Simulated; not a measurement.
# SnMnPd2, PBE with spin-orbit coupling: a self-consistent calculation at fixed positions

Program: an electronic-structure code (development build), plane waves with its own PAW datasets. The cell matches entry 1539374 of the Crystallography Open Database, at 0.992 times its volume per atom.

## Input

Lengths are in Å, energies in eV and positions fractional. Keys for the starting density, mixing and convergence are left out.

```yaml
crystal:
  lattice:
    - [0.0, 3.18248093, 3.18248093]
    - [3.18248093, 0.0, 3.18248093]
    - [3.18248093, 3.18248093, 0.0]
  atoms:
    - { symbol: Sn, position: [0.5, 0.5, 0.5] }
    - { symbol: Mn, position: [0.0, 0.0, 0.0], spin: 4.5, spin_axis: [0.0, 0.70711, 0.70711] }
    - { symbol: Pd, position: [0.25, 0.25, 0.25], spin: 1, spin_axis: [0.0, 0.70711, 0.70711] }
    - { symbol: Pd, position: [0.75, 0.75, 0.75], spin: 1, spin_axis: [0.0, 0.70711, 0.70711] }
kpoints:
  mp_grid: { grid: [5, 5, 5], shift: [0.0, 0.0, 0.0] }
magnetization:
  noncollinear: true
  spin_orbit: true
scf:
  occupations: { method: fermi_dirac }
hamiltonian:
  pseudopotentials: { kind: paw_fr }
  xc: pbe
basis:
  ecutwfc: 420
```

## Result

- Free energy: -23876.7414 eV per cell, -5969.1854 eV per atom (its zero depends on the PAW datasets)
- Energy extrapolated to zero smearing: -23876.7099 eV per cell
- Valence electrons: 65
- k-points at the start of the run: 27
- Spin: spinor wavefunctions
- Total spin moment of the cell: about (0.0, 2.8, 2.8) μB

Electrons near each atom are the smooth valence density's integral over a sphere (radii in Å: Sn 1.40, Mn 1.40, Pd 1.40). The spheres may overlap, only waves up to 11 Å⁻¹ are summed, and the values aren't ionic charges. The spin moments are the program's own, under a smooth weight round each atom that overlaps its neighbours', so an atom can show some of a neighbour's spin and they needn't add up to the total.

| Atom | Electrons | Spin moment (x, y, z), μB |
|---|---|---|
| Sn 1 | 12.41 | 0.00, -0.02, -0.02 |
| Mn 2 | 14.18 | 0.00, 2.54, 2.54 |
| Pd 3 | 17.41 | 0.00, 0.05, 0.05 |
| Pd 4 | 17.41 | 0.00, 0.05, 0.05 |

Long-wave Fourier components of the smooth valence density, as its integral over the cell times exp(-iG·r), in electrons:

| h k l | d, Å | Re | Im |
|---|---|---|---|
| 0 0 1 | 3.675 | 2.03 | 0.00 |
| 0 1 0 | 3.675 | 2.03 | 0.00 |
| 1 0 0 | 3.675 | 2.03 | 0.00 |
| 1 1 1 | 3.675 | 2.03 | 0.00 |
| 0 1 1 | 3.183 | -5.14 | 0.00 |
| 1 0 1 | 3.183 | -5.14 | 0.00 |
| 1 1 0 | 3.183 | -5.14 | 0.00 |
| 0 1 -1 | 2.250 | 31.8 | 0.00 |
| 1 0 -1 | 2.250 | 31.8 | 0.00 |
| 1 1 2 | 2.250 | 31.8 | 0.00 |
| 1 -1 0 | 2.250 | 31.8 | 0.00 |
| 1 2 1 | 2.250 | 31.8 | 0.00 |
| 2 1 1 | 2.250 | 31.8 | 0.00 |
| 0 1 2 | 1.919 | 2.29 | 0.00 |

This state isn't known to be the ground state.
